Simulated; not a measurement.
# O4TbBi2I, PBE +U: a self-consistent calculation at fixed positions

Program: an electronic-structure code (development build), plane waves with its own PAW datasets. The cell matches entry 1526545 of the Crystallography Open Database, at 0.975 times its volume per atom.

## Input

Lengths are in Å, energies in eV and positions fractional. Keys for the starting density, mixing and convergence are left out.

```yaml
crystal:
  lattice:
    - [3.88071426, 0.0, 0.0]
    - [0.0, 3.88071426, 0.0]
    - [0.0, 0.0, 9.4930438]
  atoms:
    - { symbol: O, position: [0.5, 0.0, 0.855] }
    - { symbol: O, position: [0.0, 0.5, 0.855] }
    - { symbol: O, position: [0.5, 0.0, 0.145] }
    - { symbol: O, position: [0.0, 0.5, 0.145] }
    - { symbol: Tb, position: [0.0, 0.0, 0.0], spin: 6.0 }
    - { symbol: Bi, position: [0.5, 0.5, 0.7403] }
    - { symbol: Bi, position: [0.5, 0.5, 0.2597] }
    - { symbol: I, position: [0.0, 0.0, 0.5] }
kpoints:
  mp_grid: { grid: [5, 5, 2], shift: [0.0, 0.0, 0.5] }
magnetization:
  spin_polarized: true
scf:
  occupations: { method: methfessel_paxton, width: 0.0657 }
hamiltonian:
  pseudopotentials: { kind: paw }
  xc: pbe
  hubbard: { projectors: atomic, sites: [{ species: Tb, l: f, u_eff: 4.48 }] }
basis:
  ecutwfc: 420
```

## Result

- Free energy: -44524.0445 eV per cell, -5565.5056 eV per atom (its zero depends on the PAW datasets)
- Energy extrapolated to zero smearing: -44524.0445 eV per cell
- Valence electrons: 90
- k-points at the start of the run: 6
- Spin: collinear
- Total spin moment of the cell: about 6.0 μB

Electrons near each atom are the smooth valence density's integral over a sphere (radii in Å: O 0.95, Tb 1.40, Bi 1.40, I 1.40). The spheres may overlap, only waves up to 11 Å⁻¹ are summed, and the values aren't ionic charges. The spin moments are the program's own, from other spheres that don't overlap.

| Atom | Electrons | Spin moment, μB |
|---|---|---|
| O 1 | 5.71 | 0.00 |
| O 2 | 5.71 | 0.00 |
| O 3 | 5.71 | 0.00 |
| O 4 | 5.71 | 0.00 |
| Tb 5 | 16.78 | 5.91 |
| Bi 6 | 12.77 | 0.00 |
| Bi 7 | 12.77 | 0.00 |
| I 8 | 15.14 | 0.00 |

Eigenvalues of the Hubbard occupation matrices (spin up; spin down):

- Tb 5 4f: 1.00 1.00 1.00 1.00 1.00 1.00 1.00; 0.01 0.01 0.01 0.01 0.01 0.04 1.00

Long-wave Fourier components of the smooth valence density, as its integral over the cell times exp(-iG·r), in electrons:

| h k l | d, Å | Re | Im |
|---|---|---|---|
| 0 0 1 | 9.493 | 14.4 | 0.00 |
| 0 0 2 | 4.747 | 1.11 | 0.00 |
| 0 1 0 | 3.881 | 6.36 | 0.00 |
| 1 0 0 | 3.881 | 6.36 | 0.00 |
| 0 1 1 | 3.592 | 2.66 | 0.00 |
| 0 1 -1 | 3.592 | 2.66 | 0.00 |
| 1 0 1 | 3.592 | 2.66 | 0.00 |
| 1 0 -1 | 3.592 | 2.66 | 0.00 |
| 0 0 3 | 3.164 | -12.7 | 0.00 |
| 0 1 2 | 3.004 | 37.3 | 0.00 |
| 0 1 -2 | 3.004 | 37.3 | 0.00 |
| 1 0 2 | 3.004 | 37.3 | 0.00 |
| 1 0 -2 | 3.004 | 37.3 | 0.00 |
| 1 1 0 | 2.744 | 17.2 | 0.00 |

This state isn't known to be the ground state. An open f shell has many self-consistent states, and a run often ends in a higher one.
